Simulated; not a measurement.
# S2LaRb, BLYP: a self-consistent calculation at fixed positions

Program: an electronic-structure code (development build), plane waves with its own PAW datasets. The cell is a known structure type with other elements put in, then strained and with its atoms displaced. It was generated, and needn't be a real material.

## Input

Lengths are in Å, energies in eV and positions fractional. Keys for the starting density, mixing and convergence are left out.

```yaml
crystal:
  lattice:
    - [4.370585, -0.004513, -0.030367]
    - [-2.189201, 3.685613, 0.032088]
    - [-0.051555, -2.420755, 7.842491]
  atoms:
    - { symbol: S, position: [0.240458, 0.5112, 0.742245] }
    - { symbol: S, position: [0.770298, 0.541954, 0.294952] }
    - { symbol: La, position: [0.51337, 0.955453, 0.473112] }
    - { symbol: Rb, position: [0.012195, 0.057065, 0.017486] }
kpoints:
  mp_grid: { grid: [5, 5, 3], shift: [0.5, 0.5, 0.5] }
magnetization:
  spin_polarized: false
scf:
  occupations: { method: methfessel_paxton, width: 0.0615 }
  lower_state_search: "off"
hamiltonian:
  pseudopotentials: { kind: paw }
  xc: blyp
basis:
  ecutwfc: 420
```

## Result

- Free energy: -11369.1541 eV per cell, -2842.2885 eV per atom (its zero depends on the PAW datasets)
- Energy extrapolated to zero smearing: -11369.1541 eV per cell
- Valence electrons: 32
- k-points at the start of the run: 38
- Spin: not polarised

Electrons near each atom are the smooth valence density's integral over a sphere (radii in Å: S 1.32, La 1.40, Rb 1.40). The spheres may overlap, only waves up to 11 Å⁻¹ are summed, and the values aren't ionic charges.

| Atom | Electrons |
|---|---|
| S 1 | 5.23 |
| S 2 | 5.43 |
| La 3 | 8.12 |
| Rb 4 | 7.48 |

Long-wave Fourier components of the smooth valence density, as its integral over the cell times exp(-iG·r), in electrons:

| h k l | d, Å | Re | Im |
|---|---|---|---|
| 0 0 1 | 7.853 | -3.03 | -2.02 |
| 0 0 2 | 3.926 | 3.60 | 2.41 |
| 1 -1 0 | 3.724 | 0.07 | 3.38 |
| 1 0 0 | 3.704 | 0.60 | 0.06 |
| 0 1 -1 | 3.634 | 0.31 | -1.92 |
| 1 0 -1 | 3.586 | 3.09 | -1.71 |
| 1 -1 1 | 3.567 | 3.14 | -0.28 |
| 0 1 0 | 3.524 | 2.80 | 0.79 |
| 1 -1 -1 | 3.194 | 13.8 | 0.98 |
| 1 0 1 | 3.156 | 14.4 | -1.33 |
| 0 1 -2 | 3.110 | 14.2 | -0.47 |
| 1 0 -2 | 2.947 | 1.77 | 2.44 |
| 1 -1 2 | 2.917 | 1.88 | 0.21 |
| 0 1 1 | 2.915 | 1.47 | -3.88 |

This state isn't known to be the ground state.
